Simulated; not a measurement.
# CaAu2H2, a composed functional: a self-consistent calculation at fixed positions

Program: an electronic-structure code (development build), plane waves with its own PAW datasets. The cell is a known structure type with other elements put in, at an estimated volume. It was generated, and needn't be a real material.

## Input

Lengths are in Å, energies in eV and positions fractional. Keys for the starting density, mixing and convergence are left out.

```yaml
crystal:
  lattice:
    - [1.98957, 3.446045, 0.0]
    - [-3.979151, 0.0, 0.0]
    - [0.0, 0.0, 5.436501]
  atoms:
    - { symbol: Ca, position: [0.0, 0.0, 0.0] }
    - { symbol: Au, position: [0.66667, 0.33334, 0.74602] }
    - { symbol: Au, position: [0.33333, 0.66666, 0.25398] }
    - { symbol: H, position: [0.66667, 0.33334, 0.548392] }
    - { symbol: H, position: [0.33333, 0.66666, 0.451608] }
kpoints:
  mp_grid: { grid: [5, 5, 4], shift: [0.0, 0.0, 0.5] }
magnetization:
  spin_polarized: false
scf:
  occupations: { method: fermi_dirac }
  lower_state_search: "off"
hamiltonian:
  pseudopotentials: { kind: paw }
  xc: { exchange: r2scan, correlation: pbesol }
basis:
  ecutwfc: 500
```

## Result

- Free energy: -28198.9881 eV per cell, -5639.7976 eV per atom (its zero depends on the PAW datasets)
- Energy extrapolated to zero smearing: -28198.9667 eV per cell
- Valence electrons: 50
- k-points at the start of the run: 14
- Spin: not polarised

Electrons near each atom are the smooth valence density's integral over a sphere (radii in Å: Ca 1.40, Au 1.40, H 0.66). The spheres may overlap, only waves up to 11 Å⁻¹ are summed, and the values aren't ionic charges.

| Atom | Electrons |
|---|---|
| Ca 1 | 8.88 |
| Au 2 | 18.48 |
| Au 3 | 18.48 |
| H 4 | 1.81 |
| H 5 | 1.81 |

Long-wave Fourier components of the smooth valence density, as its integral over the cell times exp(-iG·r), in electrons:

| h k l | d, Å | Re | Im |
|---|---|---|---|
| 0 0 1 | 5.436 | 5.53 | 0.00 |
| 0 1 0 | 3.446 | -7.55 | 0.00 |
| 1 -1 0 | 3.446 | -7.55 | 0.00 |
| 1 0 0 | 3.446 | -7.55 | 0.00 |
| 0 1 1 | 2.911 | 26.5 | 0.00 |
| 0 1 -1 | 2.911 | -13.7 | 0.00 |
| 1 0 1 | 2.911 | -13.7 | 0.00 |
| 1 0 -1 | 2.911 | 26.5 | 0.00 |
| 1 -1 1 | 2.911 | 26.5 | 0.00 |
| 1 -1 -1 | 2.911 | -13.7 | 0.00 |
| 0 0 2 | 2.718 | -15.2 | 0.00 |
| 0 1 2 | 2.134 | 10.2 | 0.00 |
| 0 1 -2 | 2.134 | 12.7 | 0.00 |
| 1 0 2 | 2.134 | 12.7 | 0.00 |

This state isn't known to be the ground state.
